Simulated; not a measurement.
# N2Ag2O2C2MnIF6, a composed functional: a self-consistent calculation at fixed positions

Program: an electronic-structure code (development build), plane waves with its own PAW datasets. The cell is a stack of two films. It was generated, and needn't be a real material.

## Input

Lengths are in Å, energies in eV and positions fractional. Keys for the starting density, mixing and convergence are left out.

```yaml
crystal:
  lattice:
    - [5.680468, -0.123671, 0.158423]
    - [-0.137436, 6.172242, -0.045446]
    - [0.233221, -0.060202, 8.055207]
  atoms:
    - { symbol: "N", position: [0.893919, 0.915345, 0.135508] }
    - { symbol: "N", position: [0.306836, 0.410353, 0.343916] }
    - { symbol: Ag, position: [0.110207, 0.671143, 0.040602] }
    - { symbol: Ag, position: [0.114716, 0.166765, 0.0575] }
    - { symbol: O, position: [0.48621, 0.904518, 0.231543] }
    - { symbol: O, position: [0.737792, 0.421568, 0.25634] }
    - { symbol: C, position: [0.689555, 0.895329, 0.177257] }
    - { symbol: C, position: [0.53232, 0.413056, 0.288197] }
    - { symbol: Mn, position: [0.332216, 0.136035, 0.820392] }
    - { symbol: I, position: [0.845156, 0.630633, 0.806574] }
    - { symbol: F, position: [0.224729, 0.095215, 0.545208] }
    - { symbol: F, position: [0.154158, 0.834209, 0.865455] }
    - { symbol: F, position: [0.678529, 0.933905, 0.736859] }
    - { symbol: F, position: [0.934873, 0.618599, 0.55654] }
    - { symbol: F, position: [0.570888, 0.442957, 0.748754] }
    - { symbol: F, position: [0.047878, 0.360107, 0.852443] }
kpoints:
  mp_grid: { grid: [3, 3, 3], shift: [0.5, 0.0, 0.0] }
magnetization:
  spin_polarized: false
scf:
  occupations: { method: fermi_dirac }
  lower_state_search: "off"
hamiltonian:
  pseudopotentials: { kind: paw }
  xc: { exchange: rpbe, correlation: pbe }
total_charge: 2
basis:
  ecutwfc: 420
```

## Result

- Free energy: -33885.5562 eV per cell, -2117.8473 eV per atom (its zero depends on the PAW datasets)
- Energy extrapolated to zero smearing: -33885.2693 eV per cell
- Valence electrons: 140
- k-points at the start of the run: 14
- Spin: not polarised

Electrons near each atom are the smooth valence density's integral over a sphere (radii in Å: N 1.02, Ag 1.40, O 0.95, C 1.06, Mn 1.40, I 1.40, F 0.96). The spheres may overlap, only waves up to 11 Å⁻¹ are summed, and the values aren't ionic charges.

| Atom | Electrons |
|---|---|
| N 1 | 5.43 |
| N 2 | 4.74 |
| Ag 3 | 18.66 |
| Ag 4 | 18.14 |
| O 5 | 5.86 |
| O 6 | 5.91 |
| C 7 | 5.46 |
| C 8 | 5.15 |
| Mn 9 | 13.94 |
| I 10 | 14.94 |
| F 11 | 6.42 |
| F 12 | 6.87 |
| F 13 | 6.55 |
| F 14 | 6.52 |
| F 15 | 6.65 |
| F 16 | 6.69 |

Long-wave Fourier components of the smooth valence density, as its integral over the cell times exp(-iG·r), in electrons:

| h k l | d, Å | Re | Im |
|---|---|---|---|
| 0 0 1 | 8.045 | 41.1 | 18.6 |
| 0 1 0 | 6.167 | -1.16 | 3.11 |
| 1 0 0 | 5.670 | 26.7 | -16.7 |
| 0 1 -1 | 4.926 | 8.33 | 6.34 |
| 0 1 1 | 4.864 | 3.47 | 2.16 |
| 1 0 1 | 4.762 | 23.3 | -13.4 |
| 1 0 -1 | 4.516 | 26.8 | -20.1 |
| 1 -1 0 | 4.267 | 11.5 | -30.6 |
| 1 1 0 | 4.086 | -29.8 | -4.64 |
| 0 0 2 | 4.022 | -12.8 | 1.44 |
| 1 -1 1 | 3.853 | 20.6 | 3.19 |
| 1 -1 -1 | 3.692 | -23.9 | -3.31 |
| 1 1 1 | 3.691 | 2.09 | -19.8 |
| 1 1 -1 | 3.597 | -3.13 | 21.2 |

This state isn't known to be the ground state.
